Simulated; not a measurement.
# Ge2LaSi2, PBE0: a self-consistent calculation at fixed positions

Program: an electronic-structure code (development build), plane waves with its own PAW datasets. The cell is a known structure type with other elements put in, at an estimated volume. It was generated, and needn't be a real material.

## Input

Lengths are in Å, energies in eV and positions fractional. Keys for the starting density, mixing and convergence are left out.

```yaml
crystal:
  lattice:
    - [0.0, 4.391621, 0.0]
    - [4.391621, 0.0, 0.0]
    - [2.195811, 2.195811, -5.219845]
  atoms:
    - { symbol: Ge, position: [0.3765, 0.3765, 0.247] }
    - { symbol: Ge, position: [0.6235, 0.6235, 0.753] }
    - { symbol: La, position: [0.0, 0.0, 0.0] }
    - { symbol: Si, position: [0.75, 0.25, 0.5] }
    - { symbol: Si, position: [0.25, 0.75, 0.5] }
kpoints:
  mp_grid: { grid: [3, 3, 2], shift: [0, 0, 0] }
magnetization:
  spin_polarized: false
scf:
  occupations: { method: fermi_dirac, width: 0.017 }
hamiltonian:
  pseudopotentials: { kind: paw }
  xc: pbe0
basis:
  ecutwfc: 420
```

## Result

The hybrid ran on the mesh above. Its free energy and density were then corrected to a 5×5×4 mesh, by adding the change that a PBE run showed between the two meshes.

- Free energy: -16118.3208 eV per cell, -3223.6642 eV per atom (its zero depends on the PAW datasets)
- Valence electrons: 47
- k-points at the start of the run: 8
- Spin: not polarised

Electrons near each atom are the smooth valence density's integral over a sphere (radii in Å: Ge 1.40, La 1.40, Si 1.40). The spheres may overlap, only waves up to 11 Å⁻¹ are summed, and the values aren't ionic charges.

| Atom | Electrons |
|---|---|
| Ge 1 | 13.10 |
| Ge 2 | 13.10 |
| La 3 | 8.17 |
| Si 4 | 3.28 |
| Si 5 | 3.28 |

Long-wave Fourier components of the smooth valence density, as its integral over the cell times exp(-iG·r), in electrons:

| h k l | d, Å | Re | Im |
|---|---|---|---|
| 0 0 1 | 5.220 | 2.64 | 0.00 |
| 0 1 0 | 4.048 | -9.98 | 0.00 |
| 0 1 1 | 4.048 | -9.97 | 0.00 |
| 1 0 0 | 4.048 | -9.98 | 0.00 |
| 1 0 1 | 4.048 | -9.97 | 0.00 |
| 1 1 1 | 3.105 | 21.5 | 0.00 |
| 1 -1 0 | 3.105 | 21.6 | 0.00 |
| 0 1 2 | 2.727 | 15.8 | 0.00 |
| 0 1 -1 | 2.727 | 15.8 | 0.00 |
| 1 0 2 | 2.727 | 15.8 | 0.00 |
| 1 0 -1 | 2.727 | 15.8 | 0.00 |
| 1 1 0 | 2.669 | 4.81 | 0.00 |
| 1 -1 1 | 2.669 | 4.83 | 0.00 |
| 1 -1 -1 | 2.669 | 4.83 | 0.00 |

This state isn't known to be the ground state.
